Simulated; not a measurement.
# Cl8Pa2, PBE: a self-consistent calculation at fixed positions

Program: an electronic-structure code (development build), plane waves with its own PAW datasets. The cell matches entry 4031206 of the Crystallography Open Database, at 1.025 times its volume per atom.

## Input

Lengths are in Å, energies in eV and positions fractional. Keys for the starting density, mixing and convergence are left out.

```yaml
crystal:
  lattice:
    - [-4.222603, 4.222603, 3.770955]
    - [4.222603, -4.222603, 3.770955]
    - [4.222603, 4.222603, -3.770955]
  atoms:
    - { symbol: Cl, position: [0.352, 0.795, 0.557] }
    - { symbol: Cl, position: [0.795, 0.738, 0.443] }
    - { symbol: Cl, position: [0.738, 0.795, 0.943] }
    - { symbol: Cl, position: [0.795, 0.352, 0.057] }
    - { symbol: Cl, position: [0.648, 0.205, 0.443] }
    - { symbol: Cl, position: [0.205, 0.648, 0.943] }
    - { symbol: Cl, position: [0.262, 0.205, 0.057] }
    - { symbol: Cl, position: [0.205, 0.262, 0.557] }
    - { symbol: Pa, position: [0.125, 0.875, 0.25] }
    - { symbol: Pa, position: [0.875, 0.125, 0.75] }
kpoints:
  mp_grid: { grid: [3, 3, 3], shift: [0.5, 0.5, 0.5] }
magnetization:
  spin_polarized: false
scf:
  occupations: { method: fermi_dirac, width: 0.0583 }
  lower_state_search: "off"
hamiltonian:
  pseudopotentials: { kind: paw }
  xc: pbe
basis:
  ecutwfc: 420
```

## Result

- Free energy: -35949.9700 eV per cell, -3594.9970 eV per atom (its zero depends on the PAW datasets)
- Energy extrapolated to zero smearing: -35949.8297 eV per cell
- Valence electrons: 82
- k-points at the start of the run: 6
- Spin: not polarised

Electrons near each atom are the smooth valence density's integral over a sphere (radii in Å: Cl 1.28, Pa 1.40). The spheres may overlap, only waves up to 11 Å⁻¹ are summed, and the values aren't ionic charges.

| Atom | Electrons |
|---|---|
| Cl 1 | 6.24 |
| Cl 2 | 6.24 |
| Cl 3 | 6.24 |
| Cl 4 | 6.24 |
| Cl 5 | 6.24 |
| Cl 6 | 6.24 |
| Cl 7 | 6.24 |
| Cl 8 | 6.24 |
| Pa 9 | 9.61 |
| Pa 10 | 9.61 |

Long-wave Fourier components of the smooth valence density, as its integral over the cell times exp(-iG·r), in electrons:

| h k l | d, Å | Re | Im |
|---|---|---|---|
| 0 1 0 | 5.625 | 11.7 | 0.00 |
| 0 1 -1 | 5.625 | -11.7 | 0.00 |
| 1 0 0 | 5.625 | 11.7 | 0.00 |
| 1 0 -1 | 5.625 | 11.7 | 0.00 |
| 1 -1 1 | 4.223 | -19.3 | 0.00 |
| 1 -1 -1 | 4.223 | 19.3 | 0.00 |
| 0 1 1 | 3.377 | -0.92 | 0.00 |
| 0 1 -2 | 3.377 | 0.92 | 0.00 |
| 1 0 1 | 3.377 | 0.92 | 0.00 |
| 1 0 -2 | 3.377 | 0.92 | 0.00 |
| 1 -2 0 | 3.377 | 0.92 | 0.00 |
| 1 -2 1 | 3.377 | 0.92 | 0.00 |
| 2 -1 0 | 3.377 | 0.92 | 0.00 |
| 2 -1 -1 | 3.377 | -0.92 | 0.00 |

This state isn't known to be the ground state.
